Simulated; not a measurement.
# Al2IrCs, PBEsol with spin-orbit coupling: a self-consistent calculation at fixed positions

Program: an electronic-structure code (development build), plane waves with its own PAW datasets. The cell is a known structure type with other elements put in, then strained and with its atoms displaced. It was generated, and needn't be a real material.

## Input

Lengths are in Å, energies in eV and positions fractional. Keys for the starting density, mixing and convergence are left out.

```yaml
crystal:
  lattice:
    - [0.016581, 3.669964, 3.660914]
    - [3.666768, 0.006756, 3.670739]
    - [3.677088, 3.690108, -0.003563]
  atoms:
    - { symbol: Al, position: [0.181403, 0.293818, 0.302508] }
    - { symbol: Al, position: [0.70732, 0.74085, 0.7244] }
    - { symbol: Ir, position: [0.028641, 0.940253, 0.979772], spin: 1, spin_axis: [0.70586, 0.70836, -0.00068] }
    - { symbol: Cs, position: [0.420288, 0.421621, 0.608028] }
kpoints:
  mp_grid: { grid: [4, 4, 4], shift: [0.5, 0.5, 0.0] }
magnetization:
  noncollinear: true
  spin_orbit: true
scf:
  occupations: { method: fermi_dirac }
hamiltonian:
  pseudopotentials: { kind: paw_fr }
  xc: pbesol
basis:
  ecutwfc: 420
```

## Result

- Free energy: -18465.4067 eV per cell, -4616.3517 eV per atom (its zero depends on the PAW datasets)
- Energy extrapolated to zero smearing: -18465.3596 eV per cell
- Valence electrons: 32
- k-points at the start of the run: 64
- Spin: spinor wavefunctions, with every site's spin moment under 0.01 μB

Electrons near each atom are the smooth valence density's integral over a sphere (radii in Å: Al 1.40, Ir 1.40, Cs 1.40). The spheres may overlap, only waves up to 11 Å⁻¹ are summed, and the values aren't ionic charges.

| Atom | Electrons |
|---|---|
| Al 1 | 1.80 |
| Al 2 | 1.76 |
| Ir 3 | 15.62 |
| Cs 4 | 6.82 |

Long-wave Fourier components of the smooth valence density, as its integral over the cell times exp(-iG·r), in electrons:

| h k l | d, Å | Re | Im |
|---|---|---|---|
| 0 0 1 | 4.250 | 8.31 | 4.84 |
| 1 1 1 | 4.245 | 8.37 | 2.70 |
| 0 1 0 | 4.234 | 7.19 | 2.48 |
| 1 0 0 | 4.219 | 8.53 | -4.65 |
| 1 0 1 | 3.677 | 14.2 | -1.84 |
| 1 1 0 | 3.668 | 12.1 | 5.33 |
| 0 1 1 | 3.664 | 12.8 | 5.28 |
| 1 1 2 | 2.605 | 9.79 | 2.97 |
| 0 1 -1 | 2.601 | 9.19 | 3.95 |
| 1 2 1 | 2.594 | 8.08 | 6.87 |
| 2 1 1 | 2.592 | 10.0 | 2.80 |
| 1 0 -1 | 2.590 | 8.96 | -0.56 |
| 1 -1 0 | 2.586 | 9.32 | -4.30 |
| 1 0 2 | 2.222 | 5.95 | 1.30 |

This state isn't known to be the ground state.
